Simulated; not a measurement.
# Y2Ga3Mg3, a composed functional: a self-consistent calculation at fixed positions

Program: an electronic-structure code (development build), plane waves with its own PAW datasets. The cell is a crystal's, with a point defect. It was generated, and needn't be a real material.

## Input

Lengths are in Å, energies in eV and positions fractional. Keys for the starting density, mixing and convergence are left out.

```yaml
crystal:
  lattice:
    - [3.660141, 6.37681, -0.171934]
    - [-3.913101, 6.522857, -0.307792]
    - [0.08262, -0.168436, 4.335543]
  atoms:
    - { symbol: "Y", position: [0.587843, 0.409474, 0.495539] }
    - { symbol: "Y", position: [0.425545, 0.002239, 0.503265] }
    - { symbol: Ga, position: [0.322394, 0.350451, 0.01293] }
    - { symbol: Ga, position: [0.67627, 0.664223, 0.018241] }
    - { symbol: Ga, position: [0.011666, 0.00145, 0.489446] }
    - { symbol: Mg, position: [0.255474, 0.744199, 0.008763] }
    - { symbol: Mg, position: [0.759831, 0.002933, 0.993274] }
    - { symbol: Mg, position: [0.003361, 0.246048, 0.982667] }
kpoints:
  mp_grid: { grid: [3, 3, 4], shift: [0.5, 0.5, 0.5] }
magnetization:
  spin_polarized: false
scf:
  occupations: { method: fermi_dirac, width: 0.0775 }
  lower_state_search: "off"
hamiltonian:
  pseudopotentials: { kind: paw }
  xc: { exchange: b88, correlation: vwn5 }
basis:
  ecutwfc: 420
```

## Result

- Free energy: -25113.1167 eV per cell, -3139.1396 eV per atom (its zero depends on the PAW datasets)
- Energy extrapolated to zero smearing: -25113.0496 eV per cell
- Valence electrons: 91
- k-points at the start of the run: 18
- Spin: not polarised

Electrons near each atom are the smooth valence density's integral over a sphere (radii in Å: Y 1.40, Ga 1.40, Mg 1.40). The spheres may overlap, only waves up to 11 Å⁻¹ are summed, and the values aren't ionic charges.

| Atom | Electrons |
|---|---|
| Y 1 | 8.85 |
| Y 2 | 8.82 |
| Ga 3 | 12.00 |
| Ga 4 | 11.97 |
| Ga 5 | 12.10 |
| Mg 6 | 8.92 |
| Mg 7 | 8.93 |
| Mg 8 | 8.93 |

Long-wave Fourier components of the smooth valence density, as its integral over the cell times exp(-iG·r), in electrons:

| h k l | d, Å | Re | Im |
|---|---|---|---|
| 0 1 0 | 6.629 | 9.16 | -4.72 |
| 1 1 0 | 6.432 | 10.6 | -4.27 |
| 1 0 0 | 6.419 | -5.08 | -0.46 |
| 0 0 1 | 4.324 | 20.5 | -2.10 |
| 1 2 0 | 3.791 | 11.9 | 6.10 |
| 1 -1 0 | 3.783 | 20.5 | 7.52 |
| 0 1 -1 | 3.742 | -16.2 | 2.96 |
| 1 1 -1 | 3.720 | -12.8 | 4.40 |
| 2 1 0 | 3.673 | 20.4 | -8.27 |
| 1 0 -1 | 3.599 | 0.18 | -1.08 |
| 1 0 1 | 3.574 | -0.54 | 1.19 |
| 0 1 1 | 3.512 | -12.7 | 4.80 |
| 1 1 1 | 3.470 | -11.7 | 3.41 |
| 0 2 0 | 3.314 | 3.06 | 4.38 |

This state isn't known to be the ground state.
